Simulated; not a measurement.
# Rh2BaP2, r2SCANh: a self-consistent calculation at fixed positions

Program: an electronic-structure code (development build), plane waves with its own PAW datasets. The cell is a known structure type with other elements put in, then strained and with its atoms displaced. It was generated, and needn't be a real material.

## Input

Lengths are in Å, energies in eV and positions fractional. Keys for the starting density, mixing and convergence are left out.

```yaml
crystal:
  lattice:
    - [0.003572, 3.876603, -0.003485]
    - [3.89977, 0.003572, 0.026199]
    - [1.909228, 1.945733, -6.306894]
  atoms:
    - { symbol: Rh, position: [0.754807, 0.270119, 0.494643] }
    - { symbol: Rh, position: [0.260655, 0.784728, 0.48688] }
    - { symbol: Ba, position: [0.984874, 0.970404, 0.012254] }
    - { symbol: P, position: [0.310849, 0.348674, 0.309954] }
    - { symbol: P, position: [0.652622, 0.636716, 0.692735] }
kpoints:
  mp_grid: { grid: [3, 3, 2], shift: [0, 0, 0] }
magnetization:
  spin_polarized: false
scf:
  occupations: { method: fermi_dirac }
hamiltonian:
  pseudopotentials: { kind: paw }
  xc: r2scanh
basis:
  ecutwfc: 500
```

## Result

The hybrid ran on the mesh above. Its free energy and density were then corrected to a 5×5×3 mesh, by adding the change that an r2SCAN run showed between the two meshes.

- Free energy: -20317.1427 eV per cell, -4063.4285 eV per atom (its zero depends on the PAW datasets)
- Valence electrons: 54
- k-points at the start of the run: 10
- Spin: not polarised

Electrons near each atom are the smooth valence density's integral over a sphere (radii in Å: Rh 1.40, Ba 1.40, P 1.39). The spheres may overlap, only waves up to 11 Å⁻¹ are summed, and the values aren't ionic charges.

| Atom | Electrons |
|---|---|
| Rh 1 | 16.90 |
| Rh 2 | 16.84 |
| Ba 3 | 7.40 |
| P 4 | 5.45 |
| P 5 | 5.09 |

Long-wave Fourier components of the smooth valence density, as the integral over the cell of the density times exp(-iG·r), in electrons:

| h k l | d, Å | Re | Im |
|---|---|---|---|
| 0 0 1 | 6.318 | -25.7 | -2.32 |
| 0 1 0 | 3.740 | 2.57 | 0.56 |
| 0 1 1 | 3.712 | 1.49 | 0.50 |
| 1 0 1 | 3.708 | 1.19 | -0.27 |
| 1 0 0 | 3.704 | 1.77 | 0.18 |
| 0 0 2 | 3.159 | 22.7 | 2.08 |
| 0 1 -1 | 2.881 | 4.60 | 1.30 |
| 1 0 2 | 2.855 | 6.57 | 0.15 |
| 1 0 -1 | 2.850 | 6.89 | 0.80 |
| 0 1 2 | 2.842 | 5.97 | 0.18 |
| 1 1 1 | 2.752 | -13.9 | 4.31 |
| 1 -1 0 | 2.747 | -14.0 | -2.51 |
| 1 1 0 | 2.530 | 19.2 | -3.54 |
| 1 -1 1 | 2.529 | 19.8 | 2.89 |

This state isn't known to be the ground state.
